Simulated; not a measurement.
# Li2Mn4O8, PBE: a self-consistent calculation at fixed positions

Program: an electronic-structure code (development build), plane waves with its own PAW datasets. The cell matches entry 1514008 of the Crystallography Open Database, at 0.983 times its volume per atom.

## Input

Lengths are in Å, energies in eV and positions fractional. Keys for the starting density, mixing and convergence are left out.

```yaml
crystal:
  lattice:
    - [0.0, 4.08894831, 4.08894831]
    - [4.08894831, 0.0, 4.08894831]
    - [4.08894831, 4.08894831, 0.0]
  symmetry: { detect: false, time_reversal: true }
  atoms:
    - { symbol: Li, position: [0.125, 0.125, 0.125] }
    - { symbol: Li, position: [0.875, 0.875, 0.875] }
    - { symbol: Mn, position: [0.5, 0.5, 0.5], spin: 4.5 }
    - { symbol: Mn, position: [0.0, 0.5, 0.5], spin: -4.5 }
    - { symbol: Mn, position: [0.5, 0.5, 0.0], spin: 4.5 }
    - { symbol: Mn, position: [0.5, 0.0, 0.5], spin: -4.5 }
    - { symbol: O, position: [0.2647, 0.2647, 0.2647] }
    - { symbol: O, position: [0.2941, 0.7353, 0.7353] }
    - { symbol: O, position: [0.2647, 0.2647, 0.7059] }
    - { symbol: O, position: [0.7353, 0.2941, 0.7353] }
    - { symbol: O, position: [0.7059, 0.2647, 0.2647] }
    - { symbol: O, position: [0.7353, 0.7353, 0.7353] }
    - { symbol: O, position: [0.2647, 0.7059, 0.2647] }
    - { symbol: O, position: [0.7353, 0.7353, 0.2941] }
kpoints:
  mp_grid: { grid: [4, 4, 4], shift: [0.0, 0.0, 0.0] }
magnetization:
  spin_polarized: true
scf:
  occupations: { method: fermi_dirac, width: 0.0916 }
  lower_state_search: standard
hamiltonian:
  pseudopotentials: { kind: paw }
  xc: pbe
basis:
  ecutwfc: 420
```

## Result

- Free energy: -20550.6079 eV per cell, -1467.9006 eV per atom (its zero depends on the PAW datasets)
- Energy extrapolated to zero smearing: -20550.5461 eV per cell
- Valence electrons: 114
- k-points at the start of the run: 36
- Spin: collinear
- Total spin moment of the cell: about -10.0 μB

Electrons near each atom are the smooth valence density's integral over a sphere (radii in Å: Li 1.40, Mn 1.40, O 0.95). The spheres may overlap, only waves up to 11 Å⁻¹ are summed, and the values aren't ionic charges. The spin moments are the program's own, from other spheres that don't overlap.

| Atom | Electrons | Spin moment, μB |
|---|---|---|
| Li 1 | 3.48 | -0.01 |
| Li 2 | 3.48 | -0.01 |
| Mn 3 | 15.69 | -2.11 |
| Mn 4 | 15.69 | -2.11 |
| Mn 5 | 15.69 | -2.11 |
| Mn 6 | 15.69 | -2.11 |
| O 7 | 5.73 | -0.03 |
| O 8 | 5.73 | -0.03 |
| O 9 | 5.73 | -0.03 |
| O 10 | 5.73 | -0.03 |
| O 11 | 5.73 | -0.03 |
| O 12 | 5.73 | -0.03 |
| O 13 | 5.73 | -0.03 |
| O 14 | 5.73 | -0.03 |

Long-wave Fourier components of the smooth valence density, as its integral over the cell times exp(-iG·r), in electrons:

| h k l | d, Å | Re | Im |
|---|---|---|---|
| 0 0 1 | 4.721 | -27.6 | 0.00 |
| 0 1 0 | 4.721 | -27.6 | 0.00 |
| 1 0 0 | 4.721 | -27.6 | 0.00 |
| 1 1 1 | 4.721 | 27.6 | 0.00 |
| 0 1 -1 | 2.891 | 4.84 | 0.00 |
| 1 0 -1 | 2.891 | 4.84 | 0.00 |
| 1 1 2 | 2.891 | -4.84 | 0.00 |
| 1 2 1 | 2.891 | -4.84 | 0.00 |
| 1 -1 0 | 2.891 | 4.84 | 0.00 |
| 2 1 1 | 2.891 | -4.84 | 0.00 |
| 0 1 2 | 2.466 | -18.9 | 0.00 |
| 0 2 1 | 2.466 | -18.9 | 0.00 |
| 1 0 2 | 2.466 | -18.9 | 0.00 |
| 1 1 -1 | 2.466 | 18.9 | 0.00 |

This state isn't known to be the ground state.
